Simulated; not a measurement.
# AlAsO3Co, PBE +U: a self-consistent calculation at fixed positions

Program: an electronic-structure code (development build), plane waves with its own PAW datasets. The cell is a crystal's, with a point defect. It was generated, and needn't be a real material.

## Input

Lengths are in Å, energies in eV and positions fractional. Keys for the starting density, mixing and convergence are left out.

```yaml
crystal:
  lattice:
    - [-2.484439, 2.485407, 3.354871]
    - [2.513309, -2.508533, 3.393241]
    - [2.482888, 2.506982, -3.371937]
  atoms:
    - { symbol: Al, position: [0.017811, 0.994282, 0.998169] }
    - { symbol: As, position: [0.234451, 0.748888, 0.494511] }
    - { symbol: O, position: [0.397723, 0.353362, 0.515527] }
    - { symbol: O, position: [0.640711, 0.159015, 0.042908] }
    - { symbol: Co, position: [0.853407, 0.886292, 0.497076] }
    - { symbol: O, position: [0.10789, 0.594212, 0.939854] }
kpoints:
  mp_grid: { grid: [5, 5, 5], shift: [0.5, 0.0, 0.0] }
magnetization:
  spin_polarized: true
  magnetic_field: 2.08
scf:
  occupations: { method: gaussian, width: 0.2667 }
hamiltonian:
  pseudopotentials: { kind: paw }
  xc: pbe
  hubbard:
    projectors: all-electron-ortho-atomic
    sites: [{ species: Co, l: d, u: 3.71, j: 0.46 }]
total_charge: 1
basis:
  ecutwfc: 420
```

## Result

- Free energy: -12220.6221 eV per cell, -2036.7704 eV per atom (its zero depends on the PAW datasets)
- Energy extrapolated to zero smearing: -12220.6192 eV per cell
- Valence electrons: 52
- k-points at the start of the run: 63
- Spin: collinear
- Total spin moment of the cell: about 2.0 μB

Electrons near each atom are the smooth valence density's integral over a sphere (radii in Å: Al 1.40, As 1.40, O 0.95, Co 1.39). The spheres may overlap, only waves up to 11 Å⁻¹ are summed, and the values aren't ionic charges. The spin moments are the program's own, from other spheres that don't overlap.

| Atom | Electrons | Spin moment, μB |
|---|---|---|
| Al 1 | 2.88 | 0.00 |
| As 2 | 14.08 | -0.01 |
| O 3 | 5.39 | 0.06 |
| O 4 | 5.37 | 0.01 |
| Co 5 | 16.57 | 1.64 |
| O 6 | 5.41 | 0.01 |

Eigenvalues of the Hubbard occupation matrices (spin up; spin down):

- Co 5 3d: 0.90 0.95 0.96 0.98 0.99; 0.03 0.13 0.90 0.92 0.95

Long-wave Fourier components of the smooth valence density, as its integral over the cell times exp(-iG·r), in electrons:

| h k l | d, Å | Re | Im |
|---|---|---|---|
| 0 1 0 | 4.032 | 6.95 | 15.2 |
| 0 1 -1 | 4.027 | -6.42 | -15.4 |
| 1 0 0 | 4.000 | 7.39 | -2.73 |
| 1 0 -1 | 3.999 | -6.38 | 2.26 |
| 1 -1 0 | 3.532 | -1.78 | -0.08 |
| 0 0 1 | 3.530 | -19.1 | 0.55 |
| 1 1 -1 | 3.374 | -8.26 | -9.36 |
| 1 -1 -1 | 2.498 | -13.1 | -0.61 |
| 1 -1 1 | 2.496 | -13.3 | -0.23 |
| 0 2 -1 | 2.453 | 7.95 | -22.4 |
| 1 1 0 | 2.441 | 8.18 | 23.1 |
| 1 1 -2 | 2.438 | 8.44 | 22.0 |
| 2 0 -1 | 2.427 | 10.0 | -20.2 |
| 1 -2 0 | 2.128 | 8.28 | 4.27 |

This state isn't known to be the ground state.
